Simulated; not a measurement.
# ZrP, PBE: a self-consistent calculation at fixed positions

Program: an electronic-structure code (development build), plane waves with its own PAW datasets. The cell matches entry 9008780 of the Crystallography Open Database, at 0.997 times its volume per atom.

## Input

Lengths are in Å, energies in eV and positions fractional. Keys for the starting density, mixing and convergence are left out.

```yaml
crystal:
  lattice:
    - [0.0, 2.632512, 2.632512]
    - [2.632512, 0.0, 2.632512]
    - [2.632512, 2.632512, 0.0]
  atoms:
    - { symbol: Zr, position: [0.0, 0.0, 0.0] }
    - { symbol: P, position: [0.5, 0.5, 0.5] }
kpoints:
  mp_grid: { grid: [6, 6, 6], shift: [0.0, 0.0, 0.0] }
magnetization:
  spin_polarized: false
scf:
  occupations: { method: fermi_dirac }
  lower_state_search: "off"
hamiltonian:
  pseudopotentials: { kind: paw }
  xc: pbe
basis:
  ecutwfc: 420
```

## Result

- Free energy: -4942.2935 eV per cell, -2471.1468 eV per atom (its zero depends on the PAW datasets)
- Energy extrapolated to zero smearing: -4942.2729 eV per cell
- Valence electrons: 17
- k-points at the start of the run: 16
- Spin: not polarised

Electrons near each atom are the smooth valence density's integral over a sphere (radii in Å: Zr 1.40, P 1.39). The spheres may overlap, only waves up to 11 Å⁻¹ are summed, and the values aren't ionic charges.

| Atom | Electrons |
|---|---|
| Zr 1 | 10.12 |
| P 2 | 4.89 |

Long-wave Fourier components of the smooth valence density, as its integral over the cell times exp(-iG·r), in electrons:

| h k l | d, Å | Re | Im |
|---|---|---|---|
| 0 0 1 | 3.040 | 4.10 | 0.00 |
| 0 1 0 | 3.040 | 4.10 | 0.00 |
| 1 0 0 | 3.040 | 4.10 | 0.00 |
| 1 1 1 | 3.040 | 4.10 | 0.00 |
| 0 1 1 | 2.632 | 6.27 | 0.00 |
| 1 0 1 | 2.632 | 6.27 | 0.00 |
| 1 1 0 | 2.632 | 6.27 | 0.00 |
| 0 1 -1 | 1.861 | 2.83 | 0.00 |
| 1 0 -1 | 1.861 | 2.83 | 0.00 |
| 1 1 2 | 1.861 | 2.83 | 0.00 |
| 1 -1 0 | 1.861 | 2.83 | 0.00 |
| 1 2 1 | 1.861 | 2.83 | 0.00 |
| 2 1 1 | 1.861 | 2.83 | 0.00 |
| 0 1 2 | 1.587 | 1.93 | 0.00 |

This state isn't known to be the ground state.
